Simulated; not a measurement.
# SeLa, HSE06: a self-consistent calculation at fixed positions

Program: an electronic-structure code (development build), plane waves with its own PAW datasets. The cell matches entry 1537354 of the Crystallography Open Database, at 0.995 times its volume per atom.

## Input

Lengths are in Å, energies in eV and positions fractional. Keys for the starting density, mixing and convergence are left out.

```yaml
crystal:
  lattice:
    - [0.0, 3.018669, 3.018669]
    - [3.018669, 0.0, 3.018669]
    - [3.018669, 3.018669, 0.0]
  atoms:
    - { symbol: Se, position: [0.5, 0.5, 0.5] }
    - { symbol: La, position: [0.0, 0.0, 0.0] }
kpoints:
  mp_grid: { grid: [3, 3, 3], shift: [0, 0, 0] }
magnetization:
  spin_polarized: false
scf:
  occupations: { method: fermi_dirac }
hamiltonian:
  pseudopotentials: { kind: paw }
  xc: hse06
basis:
  ecutwfc: 420
```

## Result

The hybrid ran on the mesh above. Its free energy and density were then corrected to a 5×5×5 mesh, by adding the change that a PBE run showed between the two meshes.

- Free energy: -11729.4009 eV per cell, -5864.7005 eV per atom (its zero depends on the PAW datasets)
- Valence electrons: 27
- k-points at the start of the run: 4
- Spin: not polarised

Electrons near each atom are the smooth valence density's integral over a sphere (radii in Å: Se 1.40, La 1.40). The spheres may overlap, only waves up to 11 Å⁻¹ are summed, and the values aren't ionic charges.

| Atom | Electrons |
|---|---|
| Se 1 | 15.22 |
| La 2 | 8.18 |

Long-wave Fourier components of the smooth valence density, as its integral over the cell times exp(-iG·r), in electrons:

| h k l | d, Å | Re | Im |
|---|---|---|---|
| 0 1 0 | 3.486 | -6.97 | 0.00 |
| 1 0 0 | 3.486 | -6.97 | 0.00 |
| 0 0 1 | 3.486 | -6.97 | 0.00 |
| 1 1 1 | 3.486 | -6.97 | 0.00 |
| 0 1 1 | 3.019 | 14.9 | 0.00 |
| 1 0 1 | 3.019 | 14.9 | 0.00 |
| 1 1 0 | 3.019 | 14.9 | 0.00 |
| 0 1 -1 | 2.135 | 10.0 | 0.00 |
| 1 0 -1 | 2.135 | 10.0 | 0.00 |
| 1 1 2 | 2.135 | 10.0 | 0.00 |
| 1 2 1 | 2.135 | 10.0 | 0.00 |
| 1 -1 0 | 2.135 | 10.0 | 0.00 |
| 2 1 1 | 2.135 | 10.0 | 0.00 |
| 0 2 1 | 1.820 | -6.07 | 0.00 |

This state isn't known to be the ground state.
